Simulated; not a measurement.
# Nd2Ni4, PBE: a self-consistent calculation at fixed positions

Program: an electronic-structure code (development build), plane waves with its own PAW datasets. The cell matches entry 1538711 of the Crystallography Open Database, at 1.017 times its volume per atom.

## Input

Lengths are in Å, energies in eV and positions fractional. Keys for the starting density, mixing and convergence are left out.

```yaml
crystal:
  lattice:
    - [0.0, 3.656062, 3.656062]
    - [3.656062, 0.0, 3.656062]
    - [3.656062, 3.656062, 0.0]
  atoms:
    - { symbol: Nd, position: [0.0, 0.0, 0.0] }
    - { symbol: Nd, position: [0.25, 0.25, 0.25] }
    - { symbol: Ni, position: [0.625, 0.625, 0.625] }
    - { symbol: Ni, position: [0.125, 0.625, 0.625] }
    - { symbol: Ni, position: [0.625, 0.625, 0.125] }
    - { symbol: Ni, position: [0.625, 0.125, 0.625] }
kpoints:
  mp_grid: { grid: [4, 4, 4], shift: [0.0, 0.0, 0.0] }
magnetization:
  spin_polarized: false
scf:
  occupations: { method: fermi_dirac }
  lower_state_search: "off"
hamiltonian:
  pseudopotentials: { kind: paw }
  xc: pbe
basis:
  ecutwfc: 420
```

## Result

- Free energy: -38020.3480 eV per cell, -6336.7247 eV per atom (its zero depends on the PAW datasets)
- Energy extrapolated to zero smearing: -38019.8116 eV per cell
- Valence electrons: 100
- k-points at the start of the run: 8
- Spin: not polarised

Electrons near each atom are the smooth valence density's integral over a sphere (radii in Å: Nd 1.40, Ni 1.38). The spheres may overlap, only waves up to 11 Å⁻¹ are summed, and the values aren't ionic charges.

| Atom | Electrons |
|---|---|
| Nd 1 | 11.74 |
| Nd 2 | 11.74 |
| Ni 3 | 17.66 |
| Ni 4 | 17.66 |
| Ni 5 | 17.66 |
| Ni 6 | 17.66 |

Long-wave Fourier components of the smooth valence density, as its integral over the cell times exp(-iG·r), in electrons:

| h k l | d, Å | Re | Im |
|---|---|---|---|
| 0 0 1 | 4.222 | -12.7 | 12.7 |
| 0 1 0 | 4.222 | -12.7 | 12.7 |
| 1 0 0 | 4.222 | -12.7 | 12.7 |
| 1 1 1 | 4.222 | -12.7 | -12.7 |
| 0 1 -1 | 2.585 | 10.5 | 0.00 |
| 1 0 -1 | 2.585 | 10.5 | 0.00 |
| 1 1 2 | 2.585 | 10.5 | 0.00 |
| 1 2 1 | 2.585 | 10.5 | 0.00 |
| 1 -1 0 | 2.585 | 10.5 | 0.00 |
| 2 1 1 | 2.585 | 10.5 | 0.00 |
| 0 1 2 | 2.205 | 19.9 | 19.9 |
| 0 2 1 | 2.205 | 19.9 | 19.9 |
| 1 0 2 | 2.205 | 19.9 | 19.9 |
| 1 1 -1 | 2.205 | 19.9 | -19.9 |

This state isn't known to be the ground state.
